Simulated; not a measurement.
# Ru2Zn6Rb2O6C2H2, PBE: a self-consistent calculation at fixed positions

Program: an electronic-structure code (development build), plane waves with its own PAW datasets. The cell is a stack of two films. It was generated, and needn't be a real material.

## Input

Lengths are in Å, energies in eV and positions fractional. Keys for the starting density, mixing and convergence are left out.

```yaml
crystal:
  lattice:
    - [3.787375, -0.051479, 0.006534]
    - [1.900903, -8.039164, 0.165729]
    - [0.016794, -0.20624, 9.958779]
  atoms:
    - { symbol: Ru, position: [0.731688, 0.496694, 0.346173] }
    - { symbol: Ru, position: [0.539753, 0.930567, 0.252357] }
    - { symbol: Zn, position: [0.175774, 0.699887, 0.300622] }
    - { symbol: Zn, position: [0.675367, 0.658125, 0.103487] }
    - { symbol: Zn, position: [0.441569, 0.128564, 0.033299] }
    - { symbol: Zn, position: [0.896695, 0.18565, 0.210578] }
    - { symbol: Zn, position: [0.298634, 0.408355, 0.166359] }
    - { symbol: Zn, position: [0.061174, 0.903466, 0.062755] }
    - { symbol: Rb, position: [0.106311, 0.944866, 0.421836] }
    - { symbol: Rb, position: [0.64415, 0.376704, 0.603589] }
    - { symbol: O, position: [0.229683, 0.109665, 0.677589] }
    - { symbol: O, position: [0.35104, 0.464581, 0.90794] }
    - { symbol: O, position: [0.625278, 0.871374, 0.630718] }
    - { symbol: O, position: [0.997717, 0.71117, 0.953878] }
    - { symbol: O, position: [0.546972, 0.967763, 0.850416] }
    - { symbol: O, position: [0.052698, 0.609883, 0.7404] }
    - { symbol: C, position: [0.456333, 0.00078, 0.727907] }
    - { symbol: C, position: [0.1389, 0.595549, 0.856315] }
    - { symbol: H, position: [0.777552, 0.787145, 0.682421] }
    - { symbol: H, position: [0.822407, 0.799895, 0.899503] }
kpoints:
  mp_grid: { grid: [5, 3, 2], shift: [0.0, 0.5, 0.5] }
magnetization:
  spin_polarized: false
scf:
  occupations: { method: fermi_dirac }
  lower_state_search: "off"
hamiltonian:
  pseudopotentials: { kind: paw }
  xc: pbe
basis:
  ecutwfc: 420
```

## Result

- Free energy: -42135.2618 eV per cell, -2106.7631 eV per atom (its zero depends on the PAW datasets)
- Energy extrapolated to zero smearing: -42135.1676 eV per cell
- Valence electrons: 168
- k-points at the start of the run: 15
- Spin: not polarised

Electrons near each atom are the smooth valence density's integral over a sphere (radii in Å: Ru 1.40, Zn 1.40, Rb 1.40, O 0.95, C 1.06, H 0.66). The spheres may overlap, only waves up to 11 Å⁻¹ are summed, and the values aren't ionic charges.

| Atom | Electrons |
|---|---|
| Ru 1 | 14.99 |
| Ru 2 | 15.35 |
| Zn 3 | 11.66 |
| Zn 4 | 11.37 |
| Zn 5 | 11.25 |
| Zn 6 | 11.32 |
| Zn 7 | 11.22 |
| Zn 8 | 11.46 |
| Rb 9 | 7.90 |
| Rb 10 | 7.50 |
| O 11 | 6.09 |
| O 12 | 5.91 |
| O 13 | 5.96 |
| O 14 | 6.07 |
| O 15 | 5.96 |
| O 16 | 6.08 |
| C 17 | 5.92 |
| C 18 | 6.08 |
| H 19 | 1.19 |
| H 20 | 1.00 |

Long-wave Fourier components of the smooth valence density, as its integral over the cell times exp(-iG·r), in electrons:

| h k l | d, Å | Re | Im |
|---|---|---|---|
| 0 0 1 | 9.953 | 22.5 | -39.8 |
| 0 1 0 | 8.008 | 6.48 | 18.3 |
| 0 1 1 | 6.367 | 8.95 | 6.15 |
| 0 1 -1 | 6.118 | 1.88 | 0.28 |
| 0 0 2 | 4.976 | -23.9 | -12.3 |
| 0 1 2 | 4.306 | -10.4 | -13.5 |
| 0 1 -2 | 4.151 | 16.7 | 11.1 |
| 0 2 0 | 4.004 | 21.6 | 0.83 |
| 0 2 1 | 3.768 | -1.46 | -10.9 |
| 1 1 0 | 3.698 | -9.35 | 5.18 |
| 1 0 0 | 3.674 | -8.37 | -2.05 |
| 0 2 -1 | 3.663 | -9.99 | -13.8 |
| 1 1 1 | 3.480 | -22.5 | 5.41 |
| 1 0 -1 | 3.454 | -8.67 | -8.61 |

This state isn't known to be the ground state.
